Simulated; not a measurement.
# Ce12Al4, a composed functional: a self-consistent calculation at fixed positions

Program: an electronic-structure code (development build), plane waves with its own PAW datasets. The cell is strained, with displaced atoms. It was generated, and needn't be a real material.

## Input

Lengths are in Å, energies in eV and positions fractional. Keys for the starting density, mixing and convergence are left out.

```yaml
crystal:
  lattice:
    - [12.75281516, 0.03683566, -0.03879135]
    - [0.01577742, 5.48758007, -0.00844083]
    - [0.01659196, -0.0107135, 6.98460164]
  atoms:
    - { symbol: Ce, position: [0.6493133, 0.2467536, 0.4929043] }
    - { symbol: Ce, position: [0.35250975, 0.75273776, 0.50789434] }
    - { symbol: Ce, position: [0.1933783, 0.25199916, 0.03999986] }
    - { symbol: Ce, position: [0.80556164, 0.74860859, 0.95345946] }
    - { symbol: Ce, position: [0.43458312, 0.24925852, 0.79663817] }
    - { symbol: Ce, position: [0.55684387, 0.76307111, 0.21090032] }
    - { symbol: Al, position: [0.15880501, 0.24677479, 0.49394059] }
    - { symbol: Al, position: [0.84081148, 0.75068999, 0.49603107] }
    - { symbol: Ce, position: [0.93730889, 0.25977213, 0.22310526] }
    - { symbol: Ce, position: [0.05798426, 0.74656523, 0.78688506] }
    - { symbol: Al, position: [0.68752779, 0.23378265, 0.94920955] }
    - { symbol: Al, position: [0.30457417, 0.7504571, 0.04372035] }
    - { symbol: Ce, position: [0.40061407, 0.24290694, 0.2571811] }
    - { symbol: Ce, position: [0.60132165, 0.74822827, 0.73446132] }
    - { symbol: Ce, position: [0.92971132, 0.25378354, 0.74175846] }
    - { symbol: Ce, position: [0.07171967, 0.73555873, 0.27670283] }
kpoints:
  mp_grid: { grid: [2, 4, 3], shift: [0.0, 0.0, 0.0] }
magnetization:
  spin_polarized: false
scf:
  occupations: { method: methfessel_paxton, width: 0.0353 }
  lower_state_search: standard
hamiltonian:
  pseudopotentials: { kind: paw }
  xc: { exchange: r2scan, correlation: pbesol }
basis:
  ecutwfc: 500
```

## Result

- Free energy: -81366.9752 eV per cell, -5085.4360 eV per atom (its zero depends on the PAW datasets)
- Energy extrapolated to zero smearing: -81366.9752 eV per cell
- Valence electrons: 156
- k-points at the start of the run: 14
- Spin: not polarised

Electrons near each atom are the smooth valence density's integral over a sphere (radii in Å: Ce 1.40, Al 1.40). The spheres may overlap, only waves up to 11 Å⁻¹ are summed, and the values aren't ionic charges.

| Atom | Electrons |
|---|---|
| Ce 1 | 9.35 |
| Ce 2 | 9.35 |
| Ce 3 | 9.41 |
| Ce 4 | 9.41 |
| Ce 5 | 9.36 |
| Ce 6 | 9.38 |
| Al 7 | 1.85 |
| Al 8 | 1.85 |
| Ce 9 | 9.35 |
| Ce 10 | 9.37 |
| Al 11 | 1.94 |
| Al 12 | 1.95 |
| Ce 13 | 9.49 |
| Ce 14 | 9.48 |
| Ce 15 | 9.39 |
| Ce 16 | 9.38 |

Long-wave Fourier components of the smooth valence density, as its integral over the cell times exp(-iG·r), in electrons:

| h k l | d, Å | Re | Im |
|---|---|---|---|
| 1 0 0 | 12.753 | -2.47 | -0.18 |
| 0 0 1 | 6.985 | 4.74 | 0.24 |
| 2 0 0 | 6.376 | 20.1 | 0.77 |
| 1 0 -1 | 6.128 | 22.4 | -0.97 |
| 1 0 1 | 6.124 | 0.74 | 0.00 |
| 0 1 0 | 5.487 | -0.27 | -0.03 |
| 1 1 0 | 5.051 | -7.57 | 0.18 |
| 1 -1 0 | 5.030 | 2.05 | 0.35 |
| 2 0 -1 | 4.711 | -4.30 | 1.65 |
| 2 0 1 | 4.708 | -3.98 | 0.33 |
| 0 1 -1 | 4.322 | 3.99 | -1.03 |
| 0 1 1 | 4.309 | -4.28 | -1.31 |
| 3 0 0 | 4.251 | 8.99 | -0.51 |
| 2 1 0 | 4.171 | 16.2 | 0.56 |

This state isn't known to be the ground state.
